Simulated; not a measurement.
# AlCu2Mn, RPBE: a self-consistent calculation at fixed positions

Program: an electronic-structure code (development build), plane waves with its own PAW datasets. The cell matches entry 5910083 of the Crystallography Open Database, at 1.040 times its volume per atom.

## Input

Lengths are in Å, energies in eV and positions fractional. Keys for the starting density, mixing and convergence are left out.

```yaml
crystal:
  lattice:
    - [0.0, 3.013909, 3.013909]
    - [3.013909, 0.0, 3.013909]
    - [3.013909, 3.013909, 0.0]
  atoms:
    - { symbol: Al, position: [0.0, 0.0, 0.0] }
    - { symbol: Cu, position: [0.25, 0.25, 0.25], spin: 1, spin_axis: [0.70711, 0.70711, 0.0] }
    - { symbol: Cu, position: [0.75, 0.75, 0.75], spin: -1, spin_axis: [0.70711, 0.70711, 0.0] }
    - { symbol: Mn, position: [0.5, 0.5, 0.5], spin: 4.5, spin_axis: [0.70711, 0.70711, 0.0] }
kpoints:
  mp_grid: { grid: [5, 5, 5], shift: [0.0, 0.0, 0.0] }
magnetization:
  noncollinear: true
  spin_orbit: false
scf:
  occupations: { method: fermi_dirac }
hamiltonian:
  pseudopotentials: { kind: paw }
  xc: rpbe
basis:
  ecutwfc: 420
```

## Result

- Free energy: -17705.2777 eV per cell, -4426.3194 eV per atom (its zero depends on the PAW datasets)
- Energy extrapolated to zero smearing: -17705.2566 eV per cell
- Valence electrons: 56
- k-points at the start of the run: 10
- Spin: spinor wavefunctions
- Total spin moment of the cell: about (2.6, 2.6, 0.0) μB

Electrons near each atom are the smooth valence density's integral over a sphere (radii in Å: Al 1.40, Cu 1.40, Mn 1.40). The spheres may overlap, only waves up to 11 Å⁻¹ are summed, and the values aren't ionic charges. The spin moments are the program's own, under a smooth weight round each atom that overlaps its neighbours', so an atom can show some of a neighbour's spin and they needn't add up to the total.

| Atom | Electrons | Spin moment (x, y, z), μB |
|---|---|---|
| Al 1 | 2.28 | -0.04, -0.04, 0.00 |
| Cu 2 | 18.72 | 0.05, 0.05, 0.00 |
| Cu 3 | 18.72 | 0.05, 0.05, 0.00 |
| Mn 4 | 14.39 | 2.36, 2.36, 0.00 |

Long-wave Fourier components of the smooth valence density, as its integral over the cell times exp(-iG·r), in electrons:

| h k l | d, Å | Re | Im |
|---|---|---|---|
| 0 1 0 | 3.480 | -10.4 | 0.00 |
| 1 0 0 | 3.480 | -10.4 | 0.00 |
| 0 0 1 | 3.480 | -10.4 | 0.00 |
| 1 1 1 | 3.480 | -10.4 | 0.00 |
| 0 1 1 | 3.014 | -18.3 | 0.00 |
| 1 0 1 | 3.014 | -18.3 | 0.00 |
| 1 1 0 | 3.014 | -18.3 | 0.00 |
| 1 -1 0 | 2.131 | 31.6 | 0.00 |
| 0 1 -1 | 2.131 | 31.6 | 0.00 |
| 1 0 -1 | 2.131 | 31.6 | 0.00 |
| 1 2 1 | 2.131 | 31.6 | 0.00 |
| 2 1 1 | 2.131 | 31.6 | 0.00 |
| 1 1 2 | 2.131 | 31.6 | 0.00 |
| 0 2 1 | 1.817 | -6.95 | 0.00 |

This state isn't known to be the ground state.
